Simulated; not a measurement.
# MoCu2, PBE: a self-consistent calculation at fixed positions

Program: an electronic-structure code (development build), plane waves with its own PAW datasets. The cell is a known structure type with other elements put in, then strained and with its atoms displaced. It was generated, and needn't be a real material.

## Input

Lengths are in Å, energies in eV and positions fractional. Keys for the starting density, mixing and convergence are left out.

```yaml
crystal:
  lattice:
    - [0.017195, 3.083263, 0.005699]
    - [3.119228, 0.017195, 0.013735]
    - [1.551341, 1.543228, -3.7067]
  atoms:
    - { symbol: Mo, position: [0.996874, 0.030968, 0.988285] }
    - { symbol: Cu, position: [0.384833, 0.354884, 0.361753] }
    - { symbol: Cu, position: [0.751659, 0.643427, 0.619746] }
kpoints:
  mp_grid: { grid: [6, 6, 5], shift: [0.0, 0.0, 0.5] }
magnetization:
  spin_polarized: false
scf:
  occupations: { method: fermi_dirac }
  lower_state_search: "off"
hamiltonian:
  pseudopotentials: { kind: paw }
  xc: pbe
basis:
  ecutwfc: 420
```

## Result

- Free energy: -18203.6834 eV per cell, -6067.8945 eV per atom (its zero depends on the PAW datasets)
- Energy extrapolated to zero smearing: -18203.6309 eV per cell
- Valence electrons: 52
- k-points at the start of the run: 92
- Spin: not polarised

Electrons near each atom are the smooth valence density's integral over a sphere (radii in Å: Mo 1.40, Cu 1.40). The spheres may overlap, only waves up to 11 Å⁻¹ are summed, and the values aren't ionic charges.

| Atom | Electrons |
|---|---|
| Mo 1 | 12.98 |
| Cu 2 | 19.44 |
| Cu 3 | 19.47 |

Long-wave Fourier components of the smooth valence density, as its integral over the cell times exp(-iG·r), in electrons:

| h k l | d, Å | Re | Im |
|---|---|---|---|
| 0 0 1 | 3.716 | -12.4 | -0.58 |
| 0 1 0 | 2.885 | -10.4 | -1.54 |
| 0 1 1 | 2.867 | 3.19 | -1.16 |
| 1 0 0 | 2.852 | -3.18 | 4.96 |
| 1 0 1 | 2.844 | -2.84 | 4.63 |
| 1 1 1 | 2.205 | 27.0 | -8.90 |
| 1 -1 0 | 2.181 | 26.1 | -8.80 |
| 0 1 -1 | 1.948 | 25.9 | -2.24 |
| 1 0 -1 | 1.935 | 22.4 | -9.92 |
| 0 1 2 | 1.932 | 21.9 | 1.99 |
| 1 0 2 | 1.928 | 23.4 | -5.63 |
| 1 1 0 | 1.904 | -5.40 | 3.49 |
| 1 1 2 | 1.889 | -13.7 | 5.50 |
| 1 -1 1 | 1.884 | -6.14 | 4.96 |

This state isn't known to be the ground state.
